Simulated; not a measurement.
# Cd2P2Dy2, PBE +U: a self-consistent calculation at fixed positions

Program: an electronic-structure code (development build), plane waves with its own PAW datasets. The cell is a known structure type with other elements put in, at an estimated volume. It was generated, and needn't be a real material.

## Input

Lengths are in Å, energies in eV and positions fractional. Keys for the starting density, mixing and convergence are left out.

```yaml
crystal:
  lattice:
    - [2.16320706, 3.74678272, 0.0]
    - [-2.16320706, 3.74678272, 0.0]
    - [0.0, 0.0, 7.93126638]
  atoms:
    - { symbol: Cd, position: [0.3333, 0.3334, 0.75] }
    - { symbol: Cd, position: [0.6666, 0.6667, 0.25] }
    - { symbol: P, position: [0.3333, 0.3334, 0.25] }
    - { symbol: P, position: [0.6666, 0.6667, 0.75] }
    - { symbol: Dy, position: [0.0, 0.0, 0.0], spin: 5.0 }
    - { symbol: Dy, position: [0.0, 0.0, 0.5], spin: 5.0 }
kpoints:
  mp_grid: { grid: [5, 5, 3], shift: [0.0, 0.0, 0.0] }
magnetization:
  spin_polarized: true
scf:
  occupations: { method: methfessel_paxton, width: 0.0682 }
hamiltonian:
  pseudopotentials: { kind: paw }
  xc: pbe
  hubbard:
    projectors: all-electron-ortho-atomic
    sites: [{ species: Dy, l: f, u: 7.19, j: 1.0 }]
basis:
  ecutwfc: 420
```

## Result

- Free energy: -39234.8227 eV per cell, -6539.1371 eV per atom (its zero depends on the PAW datasets)
- Energy extrapolated to zero smearing: -39234.8225 eV per cell
- Valence electrons: 90
- k-points at the start of the run: 38 (the crystal's symmetry wasn't imposed)
- Spin: collinear
- Total spin moment of the cell: about 8.7 μB

Electrons near each atom are the smooth valence density's integral over a sphere (radii in Å: Cd 1.40, P 1.39, Dy 1.40). The spheres may overlap, only waves up to 11 Å⁻¹ are summed, and the values aren't ionic charges. The spin moments are the program's own, from other spheres that don't overlap.

| Atom | Electrons | Spin moment, μB |
|---|---|---|
| Cd 1 | 19.06 | 0.02 |
| Cd 2 | 19.06 | 0.02 |
| P 3 | 4.61 | -0.01 |
| P 4 | 4.61 | -0.01 |
| Dy 5 | 18.00 | 4.10 |
| Dy 6 | 18.00 | 4.10 |

Long-wave Fourier components of the smooth valence density, as its integral over the cell times exp(-iG·r), in electrons:

| h k l | d, Å | Re | Im |
|---|---|---|---|
| 0 0 2 | 3.966 | -6.85 | 0.00 |
| 0 1 0 | 3.747 | 11.3 | 0.01 |
| 1 0 0 | 3.747 | 11.3 | -0.01 |
| 1 1 0 | 3.747 | 11.3 | 0.00 |
| 0 1 1 | 3.388 | 21.1 | -0.01 |
| 0 1 -1 | 3.388 | -21.1 | 0.01 |
| 1 0 1 | 3.388 | 21.1 | 0.01 |
| 1 0 -1 | 3.388 | -21.1 | -0.01 |
| 1 1 1 | 3.388 | -21.1 | 0.00 |
| 1 1 -1 | 3.388 | 21.1 | 0.00 |
| 0 1 2 | 2.724 | 37.7 | 0.00 |
| 0 1 -2 | 2.724 | 37.7 | 0.00 |
| 1 0 2 | 2.724 | 37.7 | 0.00 |
| 1 0 -2 | 2.724 | 37.7 | 0.00 |

This state isn't known to be the ground state. An open f shell has many self-consistent states, and a run often ends in a higher one.
